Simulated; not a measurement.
# Pt2Cu2As2S4Se, a composed functional: a self-consistent calculation at fixed positions

Program: an electronic-structure code (development build), plane waves with its own PAW datasets. The cell is a crystal's, with a point defect. It was generated, and needn't be a real material.

## Input

Lengths are in Å, energies in eV and positions fractional. Keys for the starting density, mixing and convergence are left out.

```yaml
crystal:
  lattice:
    - [3.928162, -0.000426, 0.00164]
    - [1.964981, -8.293944, 0.010134]
    - [-0.002556, 0.006867, -6.106429]
  atoms:
    - { symbol: Pt, position: [0.208793, 0.629431, 0.751878] }
    - { symbol: Pt, position: [0.863817, 0.372713, 0.236968] }
    - { symbol: Cu, position: [0.506551, 0.09356, 0.754904] }
    - { symbol: Cu, position: [0.596668, 0.909039, 0.227784] }
    - { symbol: As, position: [0.264929, 0.543971, 0.146372] }
    - { symbol: As, position: [0.81427, 0.44908, 0.629083] }
    - { symbol: S, position: [0.463539, 0.182374, 0.369212] }
    - { symbol: S, position: [0.64257, 0.823271, 0.833231] }
    - { symbol: S, position: [0.110655, 0.776454, 0.336876] }
    - { symbol: S, position: [0.9456, 0.236902, 0.844956] }
    - { symbol: Se, position: [0.158277, 0.865603, 0.013358] }
kpoints:
  mp_grid: { grid: [5, 2, 3], shift: [0.5, 0.5, 0.0] }
magnetization:
  spin_polarized: false
scf:
  occupations: { method: fermi_dirac }
  lower_state_search: "off"
hamiltonian:
  pseudopotentials: { kind: paw }
  xc:
    exchange: { pbe: { weight: 1.0, kappa: 0.85, mu: 0.1059 } }
    correlation: { pbe: { weight: 1.0, beta: 0.0788 } }
basis:
  ecutwfc: 420
```

## Result

- Free energy: -56312.0461 eV per cell, -5119.2769 eV per atom (its zero depends on the PAW datasets)
- Energy extrapolated to zero smearing: -56311.9666 eV per cell
- Valence electrons: 144
- k-points at the start of the run: 15
- Spin: not polarised

Electrons near each atom are the smooth valence density's integral over a sphere (radii in Å: Pt 1.40, Cu 1.40, As 1.40, S 1.32, Se 1.40). The spheres may overlap, only waves up to 11 Å⁻¹ are summed, and the values aren't ionic charges.

| Atom | Electrons |
|---|---|
| Pt 1 | 17.10 |
| Pt 2 | 17.01 |
| Cu 3 | 18.60 |
| Cu 4 | 18.93 |
| As 5 | 14.30 |
| As 6 | 14.20 |
| S 7 | 5.18 |
| S 8 | 5.64 |
| S 9 | 5.65 |
| S 10 | 5.39 |
| Se 11 | 15.77 |

Long-wave Fourier components of the smooth valence density, as its integral over the cell times exp(-iG·r), in electrons:

| h k l | d, Å | Re | Im |
|---|---|---|---|
| 0 1 0 | 8.294 | -3.62 | 10.3 |
| 0 0 1 | 6.106 | 16.9 | -1.38 |
| 0 1 -1 | 4.923 | 6.14 | 14.8 |
| 0 1 1 | 4.912 | 15.5 | 15.4 |
| 0 2 0 | 4.147 | 17.8 | 13.9 |
| 1 1 0 | 3.823 | -7.08 | 6.66 |
| 1 0 0 | 3.822 | -6.71 | -3.33 |
| 0 2 -1 | 3.434 | -41.8 | 9.83 |
| 0 2 1 | 3.427 | 40.8 | 6.19 |
| 1 1 -1 | 3.242 | 19.5 | 5.42 |
| 1 0 -1 | 3.240 | -4.36 | -14.2 |
| 1 0 1 | 3.240 | 9.54 | -20.8 |
| 1 1 1 | 3.238 | 2.50 | 7.86 |
| 1 2 0 | 3.203 | -41.3 | 21.1 |

This state isn't known to be the ground state.
